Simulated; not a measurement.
# Zn2Yb4Se8, r2SCAN: a self-consistent calculation at fixed positions

Program: an electronic-structure code (development build), plane waves with its own PAW datasets. The cell is a known structure type with other elements put in, at an estimated volume. It was generated, and needn't be a real material.

## Input

Lengths are in Å, energies in eV and positions fractional. Keys for the starting density, mixing and convergence are left out.

```yaml
crystal:
  lattice:
    - [0.0, 5.617933, 5.617933]
    - [5.617933, 0.0, 5.617933]
    - [5.617933, 5.617933, 0.0]
  atoms:
    - { symbol: Zn, position: [0.0, 0.0, 0.0] }
    - { symbol: Zn, position: [0.25, 0.25, 0.25] }
    - { symbol: Yb, position: [0.625, 0.625, 0.625] }
    - { symbol: Yb, position: [0.125, 0.625, 0.625] }
    - { symbol: Yb, position: [0.625, 0.625, 0.125] }
    - { symbol: Yb, position: [0.625, 0.125, 0.625] }
    - { symbol: Se, position: [0.378, 0.378, 0.378] }
    - { symbol: Se, position: [0.384, 0.872, 0.872] }
    - { symbol: Se, position: [0.378, 0.378, 0.866] }
    - { symbol: Se, position: [0.872, 0.384, 0.872] }
    - { symbol: Se, position: [0.866, 0.378, 0.378] }
    - { symbol: Se, position: [0.872, 0.872, 0.872] }
    - { symbol: Se, position: [0.378, 0.866, 0.378] }
    - { symbol: Se, position: [0.872, 0.872, 0.384] }
kpoints:
  mp_grid: { grid: [3, 3, 3], shift: [0.0, 0.0, 0.0] }
magnetization:
  spin_polarized: false
scf:
  occupations: { method: methfessel_paxton, width: 0.0429 }
  lower_state_search: standard
hamiltonian:
  pseudopotentials: { kind: paw }
  xc: r2scan
basis:
  ecutwfc: 500
```

## Result

- Free energy: -105720.3722 eV per cell, -7551.4552 eV per atom (its zero depends on the PAW datasets)
- Energy extrapolated to zero smearing: -105720.3727 eV per cell
- Valence electrons: 248
- k-points at the start of the run: 4
- Spin: not polarised

Electrons near each atom are the smooth valence density's integral over a sphere (radii in Å: Zn 1.40, Yb 1.40, Se 1.40). The spheres may overlap, only waves up to 11 Å⁻¹ are summed, and the values aren't ionic charges.

| Atom | Electrons |
|---|---|
| Zn 1 | 11.17 |
| Zn 2 | 11.17 |
| Yb 3 | 22.08 |
| Yb 4 | 22.08 |
| Yb 5 | 22.08 |
| Yb 6 | 22.08 |
| Se 7 | 15.15 |
| Se 8 | 15.15 |
| Se 9 | 15.15 |
| Se 10 | 15.15 |
| Se 11 | 15.15 |
| Se 12 | 15.15 |
| Se 13 | 15.15 |
| Se 14 | 15.15 |

Long-wave Fourier components of the smooth valence density, as its integral over the cell times exp(-iG·r), in electrons:

| h k l | d, Å | Re | Im |
|---|---|---|---|
| 0 1 0 | 6.487 | -22.0 | 22.0 |
| 1 0 0 | 6.487 | -22.0 | 22.0 |
| 1 1 1 | 6.487 | -22.0 | -22.0 |
| 0 0 1 | 6.487 | -22.0 | 22.0 |
| 1 2 1 | 3.973 | 19.0 | 0.00 |
| 2 1 1 | 3.973 | 19.0 | 0.00 |
| 0 1 -1 | 3.973 | 19.0 | 0.00 |
| 1 0 -1 | 3.973 | 19.0 | 0.00 |
| 1 1 2 | 3.973 | 19.0 | 0.00 |
| 1 -1 0 | 3.973 | 19.0 | 0.00 |
| 1 2 2 | 3.388 | 33.0 | -33.0 |
| 2 1 2 | 3.388 | 33.0 | -33.0 |
| 0 1 2 | 3.388 | 33.0 | 33.0 |
| 0 2 1 | 3.388 | 33.0 | 33.0 |

This state isn't known to be the ground state.
